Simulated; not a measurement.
# TiN2P2, a composed functional: a self-consistent calculation at fixed positions

Program: an electronic-structure code (development build), plane waves with its own PAW datasets. The cell is a known structure type with other elements put in, at an estimated volume. It was generated, and needn't be a real material.

## Input

Lengths are in Å, energies in eV and positions fractional. Keys for the starting density, mixing and convergence are left out.

```yaml
crystal:
  lattice:
    - [-3.59289796, 0.0, 0.0]
    - [0.0, -3.71904114, 3.71904114]
    - [0.0, 3.71904114, 3.71904114]
  atoms:
    - { symbol: Ti, position: [0.0, 0.0, 0.0] }
    - { symbol: "N", position: [0.0, 0.75, 0.25] }
    - { symbol: "N", position: [0.0, 0.25, 0.75] }
    - { symbol: P, position: [0.5, 0.233, 0.233] }
    - { symbol: P, position: [0.5, 0.767, 0.767] }
kpoints:
  mp_grid: { grid: [5, 4, 4], shift: [0.0, 0.0, 0.0] }
magnetization:
  spin_polarized: false
scf:
  occupations: { method: fermi_dirac }
  lower_state_search: "off"
hamiltonian:
  pseudopotentials: { kind: paw }
  xc: { exchange: pbe, correlation: pbe }
basis:
  ecutwfc: 420
```

## Result

- Free energy: -4770.6532 eV per cell, -954.1306 eV per atom (its zero depends on the PAW datasets)
- Energy extrapolated to zero smearing: -4770.5612 eV per cell
- Valence electrons: 32
- k-points at the start of the run: 21
- Spin: not polarised

Electrons near each atom are the smooth valence density's integral over a sphere (radii in Å: Ti 1.40, N 1.02, P 1.39). The spheres may overlap, only waves up to 11 Å⁻¹ are summed, and the values aren't ionic charges.

| Atom | Electrons |
|---|---|
| Ti 1 | 11.83 |
| N 2 | 4.40 |
| N 3 | 4.40 |
| P 4 | 3.94 |
| P 5 | 3.94 |

Long-wave Fourier components of the smooth valence density, as its integral over the cell times exp(-iG·r), in electrons:

| h k l | d, Å | Re | Im |
|---|---|---|---|
| 0 0 1 | 5.260 | 10.6 | 0.00 |
| 0 1 0 | 5.260 | 10.6 | 0.00 |
| 0 1 1 | 3.719 | 11.5 | 0.00 |
| 0 1 -1 | 3.719 | 5.72 | 0.00 |
| 1 0 0 | 3.593 | 11.3 | 0.00 |
| 1 0 1 | 2.967 | 6.83 | 0.00 |
| 1 0 -1 | 2.967 | 6.83 | 0.00 |
| 1 1 0 | 2.967 | 6.83 | 0.00 |
| 1 -1 0 | 2.967 | 6.83 | 0.00 |
| 0 0 2 | 2.630 | -1.55 | 0.00 |
| 0 2 0 | 2.630 | -1.55 | 0.00 |
| 1 1 1 | 2.584 | 14.0 | 0.00 |
| 1 1 -1 | 2.584 | -1.50 | 0.00 |
| 1 -1 1 | 2.584 | -1.50 | 0.00 |

This state isn't known to be the ground state.
